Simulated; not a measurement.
# Ge4Gd4Ni4, a composed functional: a self-consistent calculation at fixed positions

Program: an electronic-structure code (development build), plane waves with its own PAW datasets. The cell is a slab in vacuum. It was generated, and needn't be a real material.

## Input

Lengths are in Å, energies in eV and positions fractional. Keys for the starting density, mixing and convergence are left out.

```yaml
crystal:
  lattice:
    - [6.734737, 0.0, 0.0]
    - [0.264482, -7.428003, 0.0]
    - [0.0, 0.0, 16.543315]
  atoms:
    - { symbol: Ge, position: [0.310164, 0.419548, 0.182769] }
    - { symbol: Ge, position: [0.205489, 0.916959, 0.059229] }
    - { symbol: Ge, position: [0.804723, 0.085976, 0.188047] }
    - { symbol: Ge, position: [0.698208, 0.590043, 0.061294] }
    - { symbol: Gd, position: [0.018728, 0.703048, 0.180761] }
    - { symbol: Gd, position: [0.497043, 0.205763, 0.060144] }
    - { symbol: Gd, position: [0.509144, 0.814016, 0.189524] }
    - { symbol: Gd, position: [0.995613, 0.311942, 0.0718] }
    - { symbol: Ni, position: [0.209732, 0.096322, 0.185143] }
    - { symbol: Ni, position: [0.293926, 0.585096, 0.05467] }
    - { symbol: Ni, position: [0.702357, 0.432308, 0.18161] }
    - { symbol: Ni, position: [0.802392, 0.89392, 0.064826] }
kpoints:
  mp_grid: { grid: [3, 3, 1], shift: [0.5, 0.0, 0.0] }
magnetization:
  spin_polarized: false
scf:
  occupations: { method: fermi_dirac }
  lower_state_search: "off"
hamiltonian:
  pseudopotentials: { kind: paw }
  xc:
    exchange: { pbe: { weight: 1.0, kappa: 0.487, mu: 0.1227 } }
    correlation: pbesol
basis:
  ecutwfc: 420
```

## Result

- Free energy: -77074.3149 eV per cell, -6422.8596 eV per atom (its zero depends on the PAW datasets)
- Energy extrapolated to zero smearing: -77072.5892 eV per cell
- Valence electrons: 200
- k-points at the start of the run: 5
- Spin: not polarised

Electrons near each atom are the smooth valence density's integral over a sphere (radii in Å: Ge 1.40, Gd 1.40, Ni 1.38). The spheres may overlap, only waves up to 11 Å⁻¹ are summed, and the values aren't ionic charges.

| Atom | Electrons |
|---|---|
| Ge 1 | 13.02 |
| Ge 2 | 12.94 |
| Ge 3 | 12.94 |
| Ge 4 | 13.04 |
| Gd 5 | 15.96 |
| Gd 6 | 15.91 |
| Gd 7 | 15.90 |
| Gd 8 | 15.94 |
| Ni 9 | 17.51 |
| Ni 10 | 17.48 |
| Ni 11 | 17.57 |
| Ni 12 | 17.52 |

Long-wave Fourier components of the smooth valence density, as its integral over the cell times exp(-iG·r), in electrons:

| h k l | d, Å | Re | Im |
|---|---|---|---|
| 0 0 1 | 16.543 | 130 | -128 |
| 0 0 2 | 8.272 | 2.73 | -135 |
| 0 1 0 | 7.428 | -2.82 | 2.80 |
| 0 1 1 | 6.776 | -3.62 | 3.49 |
| 0 1 -1 | 6.776 | -3.44 | 2.68 |
| 1 0 0 | 6.731 | -0.87 | -1.33 |
| 1 0 1 | 6.234 | -0.05 | -1.30 |
| 1 0 -1 | 6.234 | -0.36 | -1.20 |
| 0 1 2 | 5.527 | -3.20 | 6.97 |
| 0 1 -2 | 5.527 | -3.82 | 1.67 |
| 0 0 3 | 5.514 | -48.8 | -51.5 |
| 1 0 2 | 5.221 | 0.56 | -3.21 |
| 1 0 -2 | 5.221 | -0.77 | 0.53 |
| 1 1 0 | 5.078 | 6.91 | 0.20 |

This state isn't known to be the ground state.
